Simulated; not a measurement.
# Cd2FP2, PBEsol: a self-consistent calculation at fixed positions

Program: an electronic-structure code (development build), plane waves with its own PAW datasets. The cell is a known structure type with other elements put in, at an estimated volume, with no exact symmetry. It was generated, and needn't be a real material.

## Input

Lengths are in Å, energies in eV and positions fractional. Keys for the starting density, mixing and convergence are left out.

```yaml
crystal:
  lattice:
    - [2.1450914, 3.55534826, -0.01903489]
    - [-2.06905226, 3.51144731, 0.08103084]
    - [-0.16449877, 0.05884087, 6.48543209]
  atoms:
    - { symbol: Cd, position: [0.332183, 0.317303, 0.63742] }
    - { symbol: Cd, position: [0.667613, 0.611941, 0.353606] }
    - { symbol: F, position: [0.9999, 0.984135, 0.998597] }
    - { symbol: P, position: [0.323519, 0.347613, 0.252933] }
    - { symbol: P, position: [0.687486, 0.658815, 0.772583] }
kpoints:
  mp_grid: { grid: [5, 5, 3], shift: [0.5, 0.0, 0.5] }
magnetization:
  spin_polarized: false
scf:
  occupations: { method: fermi_dirac }
  lower_state_search: "off"
hamiltonian:
  pseudopotentials: { kind: paw }
  xc: pbesol
basis:
  ecutwfc: 420
```

## Result

- Free energy: -18644.8649 eV per cell, -3728.9730 eV per atom (its zero depends on the PAW datasets)
- Energy extrapolated to zero smearing: -18644.7993 eV per cell
- Valence electrons: 57
- k-points at the start of the run: 38
- Spin: not polarised

Electrons near each atom are the smooth valence density's integral over a sphere (radii in Å: Cd 1.40, F 0.96, P 1.39). The spheres may overlap, only waves up to 11 Å⁻¹ are summed, and the values aren't ionic charges.

| Atom | Electrons |
|---|---|
| Cd 1 | 18.96 |
| Cd 2 | 19.01 |
| F 3 | 6.54 |
| P 4 | 4.45 |
| P 5 | 4.18 |

Long-wave Fourier components of the smooth valence density, as its integral over the cell times exp(-iG·r), in electrons:

| h k l | d, Å | Re | Im |
|---|---|---|---|
| 0 0 1 | 6.479 | -15.5 | -0.64 |
| 1 0 0 | 3.651 | -10.9 | 0.01 |
| 0 1 0 | 3.582 | -14.2 | -3.36 |
| 1 1 0 | 3.532 | -7.95 | -1.84 |
| 0 0 2 | 3.239 | -4.14 | 0.40 |
| 1 0 -1 | 3.227 | -1.05 | 0.37 |
| 0 1 1 | 3.205 | 29.5 | 7.90 |
| 1 0 1 | 3.137 | 29.4 | 1.25 |
| 1 1 1 | 3.126 | -3.73 | -3.00 |
| 1 1 -1 | 3.077 | 28.2 | 5.51 |
| 0 1 -1 | 3.069 | 1.98 | -0.65 |
| 0 1 2 | 2.467 | -8.76 | -3.77 |
| 1 0 -2 | 2.464 | 27.6 | -1.17 |
| 1 1 2 | 2.410 | 26.9 | 6.48 |

This state isn't known to be the ground state.
